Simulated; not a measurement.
# Tb2N2, r2SCAN: a self-consistent calculation at fixed positions

Program: an electronic-structure code (development build), plane waves with its own PAW datasets. The cell is a known structure type with other elements put in, at an estimated volume. It was generated, and needn't be a real material.

## Input

Lengths are in Å, energies in eV and positions fractional. Keys for the starting density, mixing and convergence are left out.

```yaml
crystal:
  lattice:
    - [2.511421, 2.511421, 5.022842]
    - [-2.511421, 2.511421, 0.0]
    - [2.511421, 2.511421, 0.0]
  atoms:
    - { symbol: Tb, position: [0.0, 0.0, 0.0], spin: 6.0 }
    - { symbol: Tb, position: [0.5, 0.5, 0.0], spin: 6.0 }
    - { symbol: "N", position: [0.0, 0.5, 0.5], spin: 0.0 }
    - { symbol: "N", position: [0.5, 0.0, 0.5], spin: 0.0 }
kpoints:
  mp_grid: { grid: [4, 5, 6], shift: [0.5, 0.5, 0.5] }
magnetization:
  spin_polarized: true
scf:
  occupations: { method: fermi_dirac, width: 0.0108 }
hamiltonian:
  pseudopotentials: { kind: paw }
  xc: r2scan
basis:
  ecutwfc: 500
```

## Result

- Free energy: -20691.0336 eV per cell, -5172.7584 eV per atom (its zero depends on the PAW datasets)
- Energy extrapolated to zero smearing: -20691.0330 eV per cell
- Valence electrons: 48
- k-points at the start of the run: 36
- Spin: collinear
- Total spin moment of the cell: about 12.1 μB

Electrons near each atom are the smooth valence density's integral over a sphere (radii in Å: Tb 1.40, N 1.02). The spheres may overlap, only waves up to 11 Å⁻¹ are summed, and the values aren't ionic charges. The spin moments are the program's own, from other spheres that don't overlap.

| Atom | Electrons | Spin moment, μB |
|---|---|---|
| Tb 1 | 16.75 | 5.97 |
| Tb 2 | 16.75 | 5.97 |
| N 3 | 4.81 | -0.06 |
| N 4 | 4.81 | -0.06 |

Long-wave Fourier components of the smooth valence density, as its integral over the cell times exp(-iG·r), in electrons:

| h k l | d, Å | Re | Im |
|---|---|---|---|
| 0 0 1 | 2.900 | 15.6 | 0.00 |
| 1 1 0 | 2.900 | 15.6 | 0.00 |
| 1 -1 0 | 2.900 | 15.6 | 0.00 |
| 2 0 1 | 2.900 | 15.6 | 0.00 |
| 1 1 1 | 2.511 | 25.7 | 0.00 |
| 1 -1 1 | 2.511 | 25.7 | 0.00 |
| 2 0 0 | 2.511 | 25.7 | 0.00 |
| 3 1 1 | 1.776 | 15.8 | 0.00 |
| 3 -1 1 | 1.776 | 15.8 | 0.00 |
| 0 2 0 | 1.776 | 15.8 | 0.00 |
| 1 1 -1 | 1.776 | 15.8 | 0.00 |
| 1 -1 -1 | 1.776 | 15.8 | 0.00 |
| 2 0 2 | 1.776 | 15.8 | 0.00 |
| 0 2 1 | 1.514 | 7.47 | 0.00 |

This state isn't known to be the ground state. An open f shell has many self-consistent states, and a run often ends in a higher one.
